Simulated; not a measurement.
# S4Sr2F2Bi2, HSE06: a self-consistent calculation at fixed positions

Program: an electronic-structure code (development build), plane waves with its own PAW datasets. The cell is a crystal's, with a point defect. It was generated, and needn't be a real material.

## Input

Lengths are in Å, energies in eV and positions fractional. Keys for the starting density, mixing and convergence are left out.

```yaml
crystal:
  lattice:
    - [4.127006, 0.056826, -0.164968]
    - [0.056826, 4.004308, 0.14572]
    - [-0.558682, 0.493496, 13.793205]
  atoms:
    - { symbol: S, position: [0.247831, 0.242592, 0.10135] }
    - { symbol: Sr, position: [0.764067, 0.760077, 0.895231] }
    - { symbol: F, position: [0.752799, 0.252846, 0.998546] }
    - { symbol: F, position: [0.276559, 0.763558, 0.005502] }
    - { symbol: Bi, position: [0.262052, 0.257747, 0.631634] }
    - { symbol: Bi, position: [0.782339, 0.762776, 0.368276] }
    - { symbol: Sr, position: [0.243044, 0.260622, 0.377934] }
    - { symbol: S, position: [0.73999, 0.76502, 0.617293] }
    - { symbol: S, position: [0.271634, 0.240229, 0.803681] }
    - { symbol: S, position: [0.75566, 0.72703, 0.18984] }
kpoints:
  mp_grid: { grid: [3, 3, 1], shift: [0, 0, 0] }
magnetization:
  spin_polarized: false
scf:
  occupations: { method: fermi_dirac }
hamiltonian:
  pseudopotentials: { kind: paw }
  xc: hse06
basis:
  ecutwfc: 420
```

## Result

The hybrid ran on the mesh above. Its free energy and density were then corrected to a 5×5×2 mesh, by adding the change that a PBE run showed between the two meshes.

- Free energy: -37120.4728 eV per cell, -3712.0473 eV per atom (its zero depends on the PAW datasets)
- Valence electrons: 88
- k-points at the start of the run: 5
- Spin: not polarised

Electrons near each atom are the smooth valence density's integral over a sphere (radii in Å: S 1.32, Sr 1.40, F 0.96, Bi 1.40). The spheres may overlap, only waves up to 11 Å⁻¹ are summed, and the values aren't ionic charges.

| Atom | Electrons |
|---|---|
| S 1 | 4.62 |
| Sr 2 | 8.01 |
| F 3 | 6.69 |
| F 4 | 6.67 |
| Bi 5 | 12.75 |
| Bi 6 | 13.24 |
| Sr 7 | 8.31 |
| S 8 | 5.25 |
| S 9 | 5.40 |
| S 10 | 4.99 |

Long-wave Fourier components of the smooth valence density, as the integral over the cell of the density times exp(-iG·r), in electrons:

| h k l | d, Å | Re | Im |
|---|---|---|---|
| 0 0 1 | 13.732 | -0.53 | -0.47 |
| 0 0 2 | 6.866 | 7.91 | 5.87 |
| 0 0 3 | 4.577 | 25.8 | -0.51 |
| 1 0 0 | 4.115 | 0.59 | 0.30 |
| 1 0 -1 | 4.034 | -10.3 | 6.40 |
| 0 1 0 | 3.995 | 0.97 | 0.23 |
| 0 1 1 | 3.914 | 9.89 | 3.73 |
| 1 0 1 | 3.856 | 7.07 | 0.96 |
| 0 1 -1 | 3.762 | -8.49 | 2.91 |
| 1 0 -2 | 3.665 | 13.5 | -2.19 |
| 0 1 2 | 3.569 | -12.5 | 1.99 |
| 0 0 4 | 3.433 | -20.9 | 0.11 |
| 1 0 2 | 3.409 | -14.1 | 4.02 |
| 0 1 -2 | 3.347 | 13.2 | -0.23 |

This state isn't known to be the ground state.
